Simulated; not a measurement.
# Li2Ga4Pd2, PBE: a self-consistent calculation at fixed positions

Program: an electronic-structure code (development build), plane waves with its own PAW datasets. The cell is strained, with displaced atoms. It was generated, and needn't be a real material.

## Input

Lengths are in Å, energies in eV and positions fractional. Keys for the starting density, mixing and convergence are left out.

```yaml
crystal:
  lattice:
    - [-2.92383, 6.049523, 3.012924]
    - [3.041971, 0.036414, 3.058238]
    - [3.026217, 3.049871, 0.052169]
  atoms:
    - { symbol: Li, position: [0.999472, 0.012617, 0.995398] }
    - { symbol: Li, position: [0.495265, 0.458224, 0.982126] }
    - { symbol: Ga, position: [0.117284, 0.338259, 0.295536] }
    - { symbol: Ga, position: [0.602822, 0.84563, 0.287903] }
    - { symbol: Ga, position: [0.373021, 0.135753, 0.707914] }
    - { symbol: Ga, position: [0.862328, 0.617462, 0.743392] }
    - { symbol: Pd, position: [0.241437, 0.794575, 0.543864] }
    - { symbol: Pd, position: [0.751765, 0.284344, 0.49088] }
kpoints:
  mp_grid: { grid: [3, 5, 5], shift: [0.5, 0.0, 0.5] }
magnetization:
  spin_polarized: false
scf:
  occupations: { method: fermi_dirac }
  lower_state_search: "off"
hamiltonian:
  pseudopotentials: { kind: paw }
  xc: pbe
basis:
  ecutwfc: 420
```

## Result

- Free energy: -29490.1236 eV per cell, -3686.2654 eV per atom (its zero depends on the PAW datasets)
- Energy extrapolated to zero smearing: -29490.0849 eV per cell
- Valence electrons: 94
- k-points at the start of the run: 38
- Spin: not polarised

Electrons near each atom are the smooth valence density's integral over a sphere (radii in Å: Li 1.40, Ga 1.40, Pd 1.40). The spheres may overlap, only waves up to 11 Å⁻¹ are summed, and the values aren't ionic charges.

| Atom | Electrons |
|---|---|
| Li 1 | 3.16 |
| Li 2 | 3.25 |
| Ga 3 | 12.31 |
| Ga 4 | 12.20 |
| Ga 5 | 12.32 |
| Ga 6 | 12.20 |
| Pd 7 | 17.66 |
| Pd 8 | 17.57 |

Long-wave Fourier components of the smooth valence density, as its integral over the cell times exp(-iG·r), in electrons:

| h k l | d, Å | Re | Im |
|---|---|---|---|
| 1 0 0 | 6.900 | -0.21 | -0.34 |
| 0 1 1 | 3.669 | -5.66 | 1.62 |
| 0 1 0 | 3.652 | 0.47 | -2.00 |
| 1 0 1 | 3.645 | 3.63 | 1.88 |
| 1 1 1 | 3.542 | -17.5 | 9.63 |
| 1 -1 0 | 3.485 | -17.6 | -7.39 |
| 0 0 1 | 3.461 | -29.2 | 3.41 |
| 2 0 0 | 3.450 | -19.8 | -0.66 |
| 2 0 1 | 3.028 | -8.71 | -4.24 |
| 1 1 0 | 3.020 | -9.03 | -11.0 |
| 1 -1 -1 | 3.004 | -11.2 | 6.92 |
| 2 1 1 | 2.804 | 4.41 | -2.55 |
| 2 -1 0 | 2.756 | -0.52 | -1.38 |
| 1 0 -1 | 2.735 | -1.94 | 0.96 |

This state isn't known to be the ground state.
